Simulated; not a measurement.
# Ag2B2Gd, r2SCAN: a self-consistent calculation at fixed positions

Program: an electronic-structure code (development build), plane waves with its own PAW datasets. The cell is a known structure type with other elements put in, at an estimated volume. It was generated, and needn't be a real material.

## Input

Lengths are in Å, energies in eV and positions fractional. Keys for the starting density, mixing and convergence are left out.

```yaml
crystal:
  lattice:
    - [0.0, 3.929601, 0.0]
    - [3.929601, 0.0, 0.0]
    - [1.9648, 1.9648, -4.867399]
  atoms:
    - { symbol: Ag, position: [0.75, 0.25, 0.5] }
    - { symbol: Ag, position: [0.25, 0.75, 0.5] }
    - { symbol: B, position: [0.378, 0.378, 0.244] }
    - { symbol: B, position: [0.622, 0.622, 0.756] }
    - { symbol: Gd, position: [0.0, 0.0, 0.0] }
kpoints:
  mp_grid: { grid: [5, 5, 4], shift: [0.0, 0.0, 0.0] }
magnetization:
  spin_polarized: false
scf:
  occupations: { method: fermi_dirac }
  lower_state_search: standard
hamiltonian:
  pseudopotentials: { kind: paw }
  xc: r2scan
basis:
  ecutwfc: 500
```

## Result

- Free energy: -24857.5670 eV per cell, -4971.5134 eV per atom (its zero depends on the PAW datasets)
- Energy extrapolated to zero smearing: -24857.4806 eV per cell
- Valence electrons: 62
- k-points at the start of the run: 33
- Spin: not polarised

Electrons near each atom are the smooth valence density's integral over a sphere (radii in Å: Ag 1.40, B 1.15, Gd 1.40). The spheres may overlap, only waves up to 11 Å⁻¹ are summed, and the values aren't ionic charges.

| Atom | Electrons |
|---|---|
| Ag 1 | 18.47 |
| Ag 2 | 18.47 |
| B 3 | 2.55 |
| B 4 | 2.55 |
| Gd 5 | 15.82 |

Long-wave Fourier components of the smooth valence density, as its integral over the cell times exp(-iG·r), in electrons:

| h k l | d, Å | Re | Im |
|---|---|---|---|
| 0 0 1 | 4.867 | -17.7 | 0.00 |
| 0 1 0 | 3.644 | 9.61 | 0.00 |
| 0 1 1 | 3.644 | 9.61 | 0.00 |
| 1 0 0 | 3.644 | 9.61 | 0.00 |
| 1 0 1 | 3.644 | 9.61 | 0.00 |
| 1 1 1 | 2.779 | -11.7 | 0.00 |
| 1 -1 0 | 2.779 | -11.7 | 0.00 |
| 0 1 -1 | 2.502 | 10.0 | 0.00 |
| 1 0 2 | 2.502 | 10.0 | 0.00 |
| 0 1 2 | 2.502 | 10.0 | 0.00 |
| 1 0 -1 | 2.502 | 10.0 | 0.00 |
| 0 0 2 | 2.434 | 27.8 | 0.00 |
| 1 1 2 | 2.413 | 29.4 | 0.00 |
| 1 -1 1 | 2.413 | 29.4 | 0.00 |

This state isn't known to be the ground state.
